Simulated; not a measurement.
# Lu2Os4, PBE0: a self-consistent calculation at fixed positions

Program: an electronic-structure code (development build), plane waves with its own PAW datasets. The cell is a known structure type with other elements put in, then strained and with its atoms displaced. It was generated, and needn't be a real material.

## Input

Lengths are in Å, energies in eV and positions fractional. Keys for the starting density, mixing and convergence are left out.

```yaml
crystal:
  lattice:
    - [-0.109903, 3.538624, 3.590469]
    - [3.761821, -0.211713, 3.692279]
    - [3.805628, 3.68424, -0.255519]
  atoms:
    - { symbol: Lu, position: [0.995174, 0.987072, 0.05489] }
    - { symbol: Lu, position: [0.258905, 0.219084, 0.274427] }
    - { symbol: Os, position: [0.640936, 0.568408, 0.640137] }
    - { symbol: Os, position: [0.103327, 0.668593, 0.576385] }
    - { symbol: Os, position: [0.555962, 0.634357, 0.123558] }
    - { symbol: Os, position: [0.620486, 0.187286, 0.600057] }
kpoints:
  mp_grid: { grid: [3, 2, 2], shift: [0, 0, 0] }
magnetization:
  spin_polarized: false
scf:
  occupations: { method: gaussian, width: 0.1306 }
hamiltonian:
  pseudopotentials: { kind: paw }
  xc: pbe0
basis:
  ecutwfc: 420
```

## Result

The hybrid ran on the mesh above. Its free energy and density were then corrected to a 4×4×4 mesh, by adding the change that a PBE run showed between the two meshes.

- Free energy: -74992.0882 eV per cell, -12498.6814 eV per atom (its zero depends on the PAW datasets)
- Valence electrons: 114
- k-points at the start of the run: 8
- Spin: not polarised

Electrons near each atom are the smooth valence density's integral over a sphere (radii in Å: Lu 1.40, Os 1.40). The spheres may overlap, only waves up to 11 Å⁻¹ are summed, and the values aren't ionic charges.

| Atom | Electrons |
|---|---|
| Lu 1 | 23.10 |
| Lu 2 | 23.04 |
| Os 3 | 15.42 |
| Os 4 | 15.16 |
| Os 5 | 15.11 |
| Os 6 | 15.35 |

Long-wave Fourier components of the smooth valence density, as the integral over the cell of the density times exp(-iG·r), in electrons:

| h k l | d, Å | Re | Im |
|---|---|---|---|
| 0 0 1 | 4.528 | -3.63 | -13.8 |
| 0 1 0 | 4.461 | 3.99 | -4.86 |
| 1 0 0 | 4.294 | 1.20 | -5.36 |
| 1 1 1 | 4.132 | 5.48 | -1.94 |
| 0 1 1 | 3.836 | 5.78 | -5.73 |
| 1 1 0 | 3.754 | 12.4 | -0.19 |
| 1 0 1 | 3.704 | -10.0 | -3.64 |
| 0 1 -1 | 2.773 | 29.2 | 16.4 |
| 1 0 -1 | 2.741 | 31.9 | 4.41 |
| 1 -1 0 | 2.692 | 31.1 | -11.1 |
| 1 1 2 | 2.638 | 28.5 | -11.7 |
| 1 2 1 | 2.629 | 32.9 | 2.68 |
| 2 1 1 | 2.519 | 28.1 | -2.85 |
| 1 1 -1 | 2.351 | 21.2 | -20.1 |

This state isn't known to be the ground state.
